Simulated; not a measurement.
# Au4As4S4, PBE: a self-consistent calculation at fixed positions

Program: an electronic-structure code (development build), plane waves with its own PAW datasets. The cell is a known structure type with other elements put in, then strained and with its atoms displaced. It was generated, and needn't be a real material.

## Input

Lengths are in Å, energies in eV and positions fractional. Keys for the starting density, mixing and convergence are left out.

```yaml
crystal:
  lattice:
    - [5.941047, -0.070633, -0.023634]
    - [-0.070633, 6.183411, 0.044399]
    - [-0.023634, 0.044399, 6.107835]
  atoms:
    - { symbol: Au, position: [0.008299, 0.019943, 0.009031] }
    - { symbol: Au, position: [0.514687, 0.991927, 0.500809] }
    - { symbol: Au, position: [0.477165, 0.519306, 0.982115] }
    - { symbol: Au, position: [4.0e-06, 0.49363, 0.489134] }
    - { symbol: As, position: [0.598644, 0.632693, 0.602054] }
    - { symbol: As, position: [0.900452, 0.391058, 0.093887] }
    - { symbol: As, position: [0.12655, 0.910273, 0.374207] }
    - { symbol: As, position: [0.391454, 0.12495, 0.87581] }
    - { symbol: S, position: [0.431037, 0.409364, 0.399698] }
    - { symbol: S, position: [0.113694, 0.591236, 0.879652] }
    - { symbol: S, position: [0.90542, 0.110883, 0.588904] }
    - { symbol: S, position: [0.629521, 0.91201, 0.126827] }
kpoints:
  mp_grid: { grid: [3, 3, 3], shift: [0.5, 0.5, 0.0] }
magnetization:
  spin_polarized: false
scf:
  occupations: { method: fermi_dirac }
  lower_state_search: "off"
hamiltonian:
  pseudopotentials: { kind: paw }
  xc: pbe
basis:
  ecutwfc: 420
```

## Result

- Free energy: -75628.4725 eV per cell, -6302.3727 eV per atom (its zero depends on the PAW datasets)
- Energy extrapolated to zero smearing: -75628.3886 eV per cell
- Valence electrons: 160
- k-points at the start of the run: 14
- Spin: not polarised

Electrons near each atom are the smooth valence density's integral over a sphere (radii in Å: Au 1.40, As 1.40, S 1.32). The spheres may overlap, only waves up to 11 Å⁻¹ are summed, and the values aren't ionic charges.

| Atom | Electrons |
|---|---|
| Au 1 | 18.08 |
| Au 2 | 18.15 |
| Au 3 | 18.03 |
| Au 4 | 17.92 |
| As 5 | 14.45 |
| As 6 | 14.23 |
| As 7 | 14.21 |
| As 8 | 14.04 |
| S 9 | 5.48 |
| S 10 | 5.55 |
| S 11 | 5.43 |
| S 12 | 5.37 |

Long-wave Fourier components of the smooth valence density, as its integral over the cell times exp(-iG·r), in electrons:

| h k l | d, Å | Re | Im |
|---|---|---|---|
| 0 1 0 | 6.182 | 1.00 | -1.28 |
| 0 0 1 | 6.107 | -0.74 | -0.11 |
| 1 0 0 | 5.940 | -0.85 | -3.02 |
| 0 1 1 | 4.376 | -1.52 | -20.8 |
| 1 -1 0 | 4.334 | 0.95 | -5.14 |
| 0 1 -1 | 4.314 | -2.95 | -14.0 |
| 1 0 -1 | 4.274 | 3.09 | 15.8 |
| 1 0 1 | 4.242 | 4.73 | -23.2 |
| 1 1 0 | 4.234 | -1.02 | -19.5 |
| 1 -1 -1 | 3.561 | 27.2 | -7.76 |
| 1 -1 1 | 3.509 | 24.5 | 9.18 |
| 1 1 1 | 3.487 | 24.7 | -7.69 |
| 1 1 -1 | 3.473 | 28.5 | 10.3 |
| 0 2 0 | 3.091 | 56.4 | -5.04 |

This state isn't known to be the ground state.
